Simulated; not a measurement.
# As2Mn2Yb, r2SCAN +U: a self-consistent calculation at fixed positions

Program: an electronic-structure code (development build), plane waves with its own PAW datasets. The cell is a slab in vacuum. It was generated, and needn't be a real material.

## Input

Lengths are in Å, energies in eV and positions fractional. Keys for the starting density, mixing and convergence are left out.

```yaml
crystal:
  lattice:
    - [4.323497, 0.0, 0.0]
    - [2.148899, 3.695654, 0.0]
    - [0.0, 0.0, 22.08140134]
  atoms:
    - { symbol: As, position: [0.340718, 0.316712, 0.38493934] }
    - { symbol: As, position: [0.681146, 0.67162, 0.53486371] }
    - { symbol: Mn, position: [0.295592, 0.389898, 0.49855396] }
    - { symbol: Mn, position: [0.655307, 0.668801, 0.425528] }
    - { symbol: Yb, position: [0.986222, 0.068483, 0.61506066] }
kpoints:
  mp_grid: { grid: [5, 5, 1], shift: [0.5, 0.0, 0.0] }
magnetization:
  spin_polarized: false
scf:
  occupations: { method: fermi_dirac }
hamiltonian:
  pseudopotentials: { kind: paw }
  xc: r2scan
  hubbard:
    projectors: all-electron-ortho-atomic
    sites:
      - { species: Mn, l: d, u: 3.47, j: 0.71 }
      - { species: Yb, l: f, u: 5.05, j: 0.8 }
efield:
  axis: 3
  dipole_correction: true
basis:
  ecutwfc: 500
```

## Result

- Free energy: -31334.8685 eV per cell, -6266.9737 eV per atom (its zero depends on the PAW datasets)
- Energy extrapolated to zero smearing: -31334.8345 eV per cell
- Valence electrons: 84
- k-points at the start of the run: 13
- Spin: not polarised

Electrons near each atom are the smooth valence density's integral over a sphere (radii in Å: As 1.40, Mn 1.40, Yb 1.40). The spheres may overlap, only waves up to 11 Å⁻¹ are summed, and the values aren't ionic charges.

| Atom | Electrons |
|---|---|
| As 1 | 13.96 |
| As 2 | 14.30 |
| Mn 3 | 14.25 |
| Mn 4 | 14.19 |
| Yb 5 | 22.02 |

Eigenvalues of the Hubbard occupation matrices (for one spin):

- Mn 3 3d: 0.10 0.20 0.75 0.90 0.94
- Mn 4 3d: 0.11 0.16 0.77 0.89 0.93
- Yb 5 4f: 1.00 1.00 1.00 1.00 1.00 1.00 1.00

Long-wave Fourier components of the smooth valence density, as its integral over the cell times exp(-iG·r), in electrons:

| h k l | d, Å | Re | Im |
|---|---|---|---|
| 0 0 1 | 22.081 | -71.6 | 2.23 |
| 0 0 2 | 11.041 | 41.0 | -2.72 |
| 0 0 3 | 7.361 | -7.12 | 1.24 |
| 0 0 4 | 5.520 | -15.2 | 0.90 |
| 0 0 5 | 4.416 | 19.0 | -1.83 |
| 1 0 0 | 3.738 | -2.46 | 0.90 |
| 1 1 0 | 3.726 | -5.66 | -5.45 |
| 0 1 0 | 3.696 | -7.98 | -5.32 |
| 1 0 1 | 3.685 | -0.78 | 16.3 |
| 1 0 -1 | 3.685 | 10.1 | -19.5 |
| 0 0 6 | 3.680 | -7.59 | 0.06 |
| 1 1 1 | 3.674 | 15.4 | 21.3 |
| 1 1 -1 | 3.674 | -0.18 | -11.4 |
| 0 1 1 | 3.645 | 10.6 | 17.5 |

This state isn't known to be the ground state.
